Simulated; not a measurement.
# C3H4, PBE: a self-consistent calculation at fixed positions

Program: an electronic-structure code (development build), plane waves with its own PAW datasets. The system is an isolated atom, molecule or cluster in a periodic box.

## Input

Lengths are in Å, energies in eV and positions fractional. Keys for the starting density, mixing and convergence are left out.

```yaml
crystal:
  lattice:
    - [13.422594, 0.0, 0.0]
    - [0.0, 10.4294, 0.0]
    - [0.0, 0.0, 11.942407]
  atoms:
    - { symbol: C, position: [0.401837491, 0.495732228, 0.48691839] }
    - { symbol: C, position: [0.498087672, 0.503109665, 0.510214012] }
    - { symbol: C, position: [0.585142902, 0.505562757, 0.523514607] }
    - { symbol: H, position: [0.378496599, 0.450647151, 0.393553765] }
    - { symbol: H, position: [0.350154312, 0.509767229, 0.550833942] }
    - { symbol: H, position: [0.615703207, 0.549352849, 0.606446235] }
    - { symbol: H, position: [0.649845688, 0.48426914, 0.464312729] }
kpoints:
  mp_grid: { grid: [1, 1, 1], shift: [0.0, 0.0, 0.0] }
magnetization:
  spin_polarized: false
scf:
  occupations: { method: fixed }
  lower_state_search: "off"
hamiltonian:
  pseudopotentials: { kind: paw }
  xc: pbe
basis:
  ecutwfc: 420
```

## Result

- Free energy: -811.3751 eV per cell, -115.9107 eV per atom (its zero depends on the PAW datasets)
- Valence electrons: 16
- k-points at the start of the run: 1
- Spin: not polarised

Electrons near each atom are the smooth valence density's integral over a sphere (radii in Å: C 1.06, H 0.66). The spheres may overlap, only waves up to 11 Å⁻¹ are summed, and the values aren't ionic charges.

| Atom | Electrons |
|---|---|
| C 1 | 4.53 |
| C 2 | 4.81 |
| C 3 | 4.84 |
| H 4 | 0.66 |
| H 5 | 0.90 |
| H 6 | 0.74 |
| H 7 | 0.76 |

Long-wave Fourier components of the smooth valence density, as its integral over the cell times exp(-iG·r), in electrons:

| h k l | d, Å | Re | Im |
|---|---|---|---|
| 1 0 0 | 13.423 | -13.0 | -0.42 |
| 0 0 1 | 11.942 | -15.0 | 0.57 |
| 0 1 0 | 10.429 | -15.1 | 0.08 |
| 1 0 1 | 8.922 | 11.4 | -0.14 |
| 1 0 -1 | 8.922 | 13.1 | 0.90 |
| 1 1 0 | 8.236 | 12.0 | 0.29 |
| 1 -1 0 | 8.236 | 12.7 | 0.49 |
| 0 1 1 | 7.856 | 13.8 | -0.62 |
| 0 1 -1 | 7.856 | 14.5 | 0.47 |
| 1 1 1 | 6.780 | -10.3 | 0.19 |
| 1 1 -1 | 6.780 | -12.3 | -0.74 |
| 1 -1 1 | 6.780 | -11.3 | 0.07 |
| 1 -1 -1 | 6.780 | -12.4 | -0.97 |
| 2 0 0 | 6.711 | 6.15 | 0.40 |

This state isn't known to be the ground state.
